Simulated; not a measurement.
# Lu4Si4Zr4, PBE: a self-consistent calculation at fixed positions

Program: an electronic-structure code (development build), plane waves with its own PAW datasets. The cell is a known structure type with other elements put in, then strained and with its atoms displaced. It was generated, and needn't be a real material.

## Input

Lengths are in Å, energies in eV and positions fractional. Keys for the starting density, mixing and convergence are left out.

```yaml
crystal:
  lattice:
    - [7.071673, 0.010575, -0.007011]
    - [0.006143, 4.120016, -0.015998]
    - [-0.008059, -0.031653, 8.114156]
  atoms:
    - { symbol: Lu, position: [0.024741, 0.257234, 0.677178] }
    - { symbol: Lu, position: [0.473702, 0.740172, 0.168024] }
    - { symbol: Lu, position: [0.521768, 0.242235, 0.818824] }
    - { symbol: Lu, position: [0.974734, 0.74777, 0.327705] }
    - { symbol: Si, position: [0.270251, 0.24355, 0.379362] }
    - { symbol: Si, position: [0.233982, 0.74148, 0.873715] }
    - { symbol: Si, position: [0.773828, 0.255987, 0.127481] }
    - { symbol: Si, position: [0.727261, 0.748935, 0.624539] }
    - { symbol: Zr, position: [0.137423, 0.239471, 0.056234] }
    - { symbol: Zr, position: [0.350502, 0.738781, 0.558821] }
    - { symbol: Zr, position: [0.63618, 0.253945, 0.439236] }
    - { symbol: Zr, position: [0.862248, 0.748717, 0.946865] }
kpoints:
  mp_grid: { grid: [3, 5, 3], shift: [0.5, 0.0, 0.0] }
magnetization:
  spin_polarized: false
scf:
  occupations: { method: fermi_dirac }
  lower_state_search: "off"
hamiltonian:
  pseudopotentials: { kind: paw }
  xc: pbe
basis:
  ecutwfc: 420
```

## Result

- Free energy: -78214.2418 eV per cell, -6517.8535 eV per atom (its zero depends on the PAW datasets)
- Energy extrapolated to zero smearing: -78214.0504 eV per cell
- Valence electrons: 164
- k-points at the start of the run: 23
- Spin: not polarised

Electrons near each atom are the smooth valence density's integral over a sphere (radii in Å: Lu 1.40, Si 1.40, Zr 1.40). The spheres may overlap, only waves up to 11 Å⁻¹ are summed, and the values aren't ionic charges.

| Atom | Electrons |
|---|---|
| Lu 1 | 22.98 |
| Lu 2 | 22.96 |
| Lu 3 | 22.98 |
| Lu 4 | 22.98 |
| Si 5 | 3.69 |
| Si 6 | 3.69 |
| Si 7 | 3.69 |
| Si 8 | 3.64 |
| Zr 9 | 10.34 |
| Zr 10 | 10.36 |
| Zr 11 | 10.32 |
| Zr 12 | 10.33 |

Long-wave Fourier components of the smooth valence density, as its integral over the cell times exp(-iG·r), in electrons:

| h k l | d, Å | Re | Im |
|---|---|---|---|
| 0 0 1 | 8.114 | 0.13 | 0.94 |
| 1 0 0 | 7.072 | 0.45 | -1.13 |
| 1 0 -1 | 5.336 | -16.6 | 0.48 |
| 1 0 1 | 5.326 | -14.8 | -0.63 |
| 0 1 0 | 4.120 | -1.90 | 0.01 |
| 0 0 2 | 4.057 | -22.3 | -1.31 |
| 0 1 -1 | 3.685 | -51.3 | 0.00 |
| 0 1 1 | 3.662 | 53.7 | 1.89 |
| 1 1 0 | 3.564 | -0.14 | 0.69 |
| 1 -1 0 | 3.555 | -0.27 | -0.25 |
| 2 0 0 | 3.536 | 59.8 | 1.00 |
| 1 0 -2 | 3.522 | 17.5 | -2.07 |
| 1 0 2 | 3.516 | -16.4 | 1.46 |
| 1 1 -1 | 3.273 | -8.97 | -0.06 |

This state isn't known to be the ground state.
